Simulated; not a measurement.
# Ag4Tl2S4, PBE: a self-consistent calculation at fixed positions

Program: an electronic-structure code (development build), plane waves with its own PAW datasets. The cell is a known structure type with other elements put in, at an estimated volume. It was generated, and needn't be a real material.

## Input

Lengths are in Å, energies in eV and positions fractional. Keys for the starting density, mixing and convergence are left out.

```yaml
crystal:
  lattice:
    - [4.062311, 0.0, 0.0]
    - [0.0, 8.050403, 0.0]
    - [-1.948318, 0.0, 6.325263]
  atoms:
    - { symbol: Ag, position: [0.6297, 0.1511, 0.4081] }
    - { symbol: Ag, position: [0.3703, 0.6511, 0.0919] }
    - { symbol: Ag, position: [0.3703, 0.8489, 0.5919] }
    - { symbol: Ag, position: [0.6297, 0.3489, 0.9081] }
    - { symbol: Tl, position: [0.0, 0.0, 0.0] }
    - { symbol: Tl, position: [0.0, 0.5, 0.5] }
    - { symbol: S, position: [0.2014, 0.3705, 0.2338] }
    - { symbol: S, position: [0.7986, 0.8705, 0.2662] }
    - { symbol: S, position: [0.7986, 0.6295, 0.7662] }
    - { symbol: S, position: [0.2014, 0.1295, 0.7338] }
kpoints:
  mp_grid: { grid: [5, 3, 3], shift: [0.0, 0.5, 0.0] }
magnetization:
  spin_polarized: false
scf:
  occupations: { method: fermi_dirac }
  lower_state_search: "off"
hamiltonian:
  pseudopotentials: { kind: paw }
  xc: pbe
basis:
  ecutwfc: 420
```

## Result

- Free energy: -56857.3448 eV per cell, -5685.7345 eV per atom (its zero depends on the PAW datasets)
- Energy extrapolated to zero smearing: -56857.2750 eV per cell
- Valence electrons: 126
- k-points at the start of the run: 16
- Spin: not polarised

Electrons near each atom are the smooth valence density's integral over a sphere (radii in Å: Ag 1.40, Tl 1.40, S 1.32). The spheres may overlap, only waves up to 11 Å⁻¹ are summed, and the values aren't ionic charges.

| Atom | Electrons |
|---|---|
| Ag 1 | 17.99 |
| Ag 2 | 17.99 |
| Ag 3 | 17.99 |
| Ag 4 | 17.99 |
| Tl 5 | 11.40 |
| Tl 6 | 11.40 |
| S 7 | 5.35 |
| S 8 | 5.35 |
| S 9 | 5.35 |
| S 10 | 5.35 |

Long-wave Fourier components of the smooth valence density, as its integral over the cell times exp(-iG·r), in electrons:

| h k l | d, Å | Re | Im |
|---|---|---|---|
| 0 1 1 | 4.974 | -12.8 | 0.00 |
| 0 1 -1 | 4.974 | -12.8 | 0.00 |
| 0 2 0 | 4.025 | -2.44 | 0.00 |
| 1 0 0 | 3.882 | -18.6 | 0.00 |
| 1 1 0 | 3.497 | 23.9 | 0.00 |
| 1 -1 0 | 3.497 | -23.9 | 0.00 |
| 1 1 -1 | 3.475 | 12.8 | 0.00 |
| 1 -1 -1 | 3.475 | 12.8 | 0.00 |
| 0 2 1 | 3.396 | -15.7 | 0.00 |
| 0 2 -1 | 3.396 | 15.7 | 0.00 |
| 0 0 2 | 3.163 | 24.5 | 0.00 |
| 0 1 2 | 2.944 | 35.7 | 0.00 |
| 0 1 -2 | 2.944 | -35.7 | 0.00 |
| 1 0 -2 | 2.906 | 31.4 | 0.00 |

This state isn't known to be the ground state.
